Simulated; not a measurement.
# Bi2Cl8Tl3S2, r2SCAN: a self-consistent calculation at fixed positions

Program: an electronic-structure code (development build), plane waves with its own PAW datasets. The cell is a crystal's, with a point defect. It was generated, and needn't be a real material.

## Input

Lengths are in Å, energies in eV and positions fractional. Keys for the starting density, mixing and convergence are left out.

```yaml
crystal:
  lattice:
    - [0.070435, 7.421061, 0.043635]
    - [6.236804, -3.64882, -0.022352]
    - [4.026629, -0.009307, -8.3909]
  atoms:
    - { symbol: Bi, position: [0.117809, 0.251957, 0.581412] }
    - { symbol: Cl, position: [0.871695, 0.750803, 0.431106] }
    - { symbol: Tl, position: [0.501942, 0.508527, 0.995123] }
    - { symbol: Tl, position: [0.003237, 0.501751, 0.994705] }
    - { symbol: Tl, position: [0.495618, 0.993512, 0.006713] }
    - { symbol: Cl, position: [0.751043, 0.989487, 0.509687] }
    - { symbol: Bi, position: [0.237013, 0.999887, 0.508207] }
    - { symbol: Cl, position: [0.451515, 0.387664, 0.706962] }
    - { symbol: Cl, position: [0.075927, 0.616605, 0.290649] }
    - { symbol: Cl, position: [0.536717, 0.620371, 0.287608] }
    - { symbol: Cl, position: [0.936447, 0.390443, 0.709062] }
    - { symbol: Cl, position: [0.946131, 0.892164, 0.85466] }
    - { symbol: Cl, position: [0.047754, 0.098079, 0.151922] }
    - { symbol: S, position: [0.623286, 0.25036, 0.128373] }
    - { symbol: S, position: [0.369288, 0.7474, 0.881036] }
kpoints:
  mp_grid: { grid: [3, 3, 2], shift: [0.5, 0.0, 0.0] }
magnetization:
  spin_polarized: false
scf:
  occupations: { method: gaussian, width: 0.0354 }
  lower_state_search: "off"
hamiltonian:
  pseudopotentials: { kind: paw }
  xc: r2scan
basis:
  ecutwfc: 500
```

## Result

- Free energy: -69679.9921 eV per cell, -4645.3328 eV per atom (its zero depends on the PAW datasets)
- Energy extrapolated to zero smearing: -69679.9864 eV per cell
- Valence electrons: 137
- k-points at the start of the run: 10
- Spin: not polarised

Electrons near each atom are the smooth valence density's integral over a sphere (radii in Å: Bi 1.40, Cl 1.28, Tl 1.40, S 1.32). The spheres may overlap, only waves up to 11 Å⁻¹ are summed, and the values aren't ionic charges.

| Atom | Electrons |
|---|---|
| Bi 1 | 12.80 |
| Cl 2 | 6.15 |
| Tl 3 | 11.35 |
| Tl 4 | 11.33 |
| Tl 5 | 11.34 |
| Cl 6 | 6.18 |
| Bi 7 | 12.74 |
| Cl 8 | 6.20 |
| Cl 9 | 6.14 |
| Cl 10 | 6.15 |
| Cl 11 | 6.22 |
| Cl 12 | 6.24 |
| Cl 13 | 6.15 |
| S 14 | 5.42 |
| S 15 | 5.58 |

Long-wave Fourier components of the smooth valence density, as its integral over the cell times exp(-iG·r), in electrons:

| h k l | d, Å | Re | Im |
|---|---|---|---|
| 0 0 1 | 8.390 | 6.22 | 4.66 |
| 1 0 0 | 6.268 | 7.51 | -11.7 |
| 1 -1 0 | 6.140 | 6.77 | 0.14 |
| 0 1 1 | 6.058 | -7.67 | 5.67 |
| 1 0 1 | 5.688 | -14.8 | 12.7 |
| 1 -1 -1 | 5.659 | -15.1 | -0.41 |
| 0 1 0 | 5.653 | -1.05 | -4.06 |
| 1 0 -1 | 4.545 | -23.7 | 5.10 |
| 1 -1 1 | 4.462 | -22.8 | 4.82 |
| 0 1 2 | 4.402 | -15.9 | -4.12 |
| 0 0 2 | 4.195 | 30.6 | -6.63 |
| 0 1 -1 | 3.961 | -24.6 | 5.98 |
| 1 -1 -2 | 3.942 | -9.21 | -0.26 |
| 1 0 2 | 3.929 | -9.50 | -9.15 |

This state isn't known to be the ground state.
